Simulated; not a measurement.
# Sc6Os2C8, PBE: a self-consistent calculation at fixed positions

Program: an electronic-structure code (development build), plane waves with its own PAW datasets. The cell is a slab in vacuum. It was generated, and needn't be a real material.

## Input

Lengths are in Å, energies in eV and positions fractional. Keys for the starting density, mixing and convergence are left out.

```yaml
crystal:
  lattice:
    - [8.257185, 0.0, 0.0]
    - [-0.022163, 6.731403, 0.0]
    - [0.0, 0.0, 13.560246]
  atoms:
    - { symbol: Sc, position: [0.887693, 0.073575, 0.084163] }
    - { symbol: Sc, position: [0.234653, 0.194, 0.213296] }
    - { symbol: Sc, position: [0.723617, 0.513482, 0.140035] }
    - { symbol: Sc, position: [0.049091, 0.643308, 0.027328] }
    - { symbol: Sc, position: [0.372001, 0.394815, 0.016658] }
    - { symbol: Sc, position: [0.398789, 0.762452, 0.162502] }
    - { symbol: Os, position: [0.556946, 0.121639, 0.143381] }
    - { symbol: Os, position: [0.232885, 0.020896, 0.022456] }
    - { symbol: C, position: [0.453347, 0.422538, 0.180167] }
    - { symbol: C, position: [0.113292, 0.891499, 0.158093] }
    - { symbol: C, position: [0.002817, 0.954804, 0.235395] }
    - { symbol: C, position: [0.662972, 0.276684, 0.017739] }
    - { symbol: C, position: [0.780488, 0.755601, 0.035579] }
    - { symbol: C, position: [0.11074, 0.303536, 0.061318] }
    - { symbol: C, position: [0.006115, 0.3883, 0.141321] }
    - { symbol: C, position: [0.671872, 0.846371, 0.11482] }
kpoints:
  mp_grid: { grid: [2, 3, 1], shift: [0.5, 0.5, 0.0] }
magnetization:
  spin_polarized: false
scf:
  occupations: { method: fermi_dirac }
  lower_state_search: "off"
hamiltonian:
  pseudopotentials: { kind: paw }
  xc: pbe
basis:
  ecutwfc: 420
```

## Result

- Free energy: -37579.4359 eV per cell, -2348.7147 eV per atom (its zero depends on the PAW datasets)
- Energy extrapolated to zero smearing: -37579.2118 eV per cell
- Valence electrons: 130
- k-points at the start of the run: 3
- Spin: not polarised

Electrons near each atom are the smooth valence density's integral over a sphere (radii in Å: Sc 1.40, Os 1.40, C 1.06). The spheres may overlap, only waves up to 11 Å⁻¹ are summed, and the values aren't ionic charges.

| Atom | Electrons |
|---|---|
| Sc 1 | 9.66 |
| Sc 2 | 9.59 |
| Sc 3 | 9.71 |
| Sc 4 | 9.54 |
| Sc 5 | 9.61 |
| Sc 6 | 9.57 |
| Os 7 | 14.82 |
| Os 8 | 14.66 |
| C 9 | 3.59 |
| C 10 | 3.95 |
| C 11 | 3.71 |
| C 12 | 3.41 |
| C 13 | 3.78 |
| C 14 | 3.94 |
| C 15 | 3.82 |
| C 16 | 3.89 |

Long-wave Fourier components of the smooth valence density, as its integral over the cell times exp(-iG·r), in electrons:

| h k l | d, Å | Re | Im |
|---|---|---|---|
| 0 0 1 | 13.560 | 90.8 | -69.2 |
| 1 0 0 | 8.257 | -4.17 | -14.9 |
| 1 0 1 | 7.053 | -4.07 | -2.39 |
| 1 0 -1 | 7.053 | 3.44 | -16.6 |
| 0 0 2 | 6.780 | 20.7 | -72.6 |
| 0 1 0 | 6.731 | 14.8 | -14.1 |
| 0 1 1 | 6.029 | -0.54 | -18.4 |
| 0 1 -1 | 6.029 | 16.5 | 1.90 |
| 1 0 2 | 5.240 | 13.3 | 3.07 |
| 1 0 -2 | 5.240 | 5.87 | -12.5 |
| 1 -1 0 | 5.226 | 9.10 | -16.9 |
| 1 1 0 | 5.209 | -1.90 | -0.34 |
| 1 -1 1 | 4.876 | -1.42 | -17.0 |
| 1 -1 -1 | 4.876 | 8.92 | -8.75 |

This state isn't known to be the ground state.
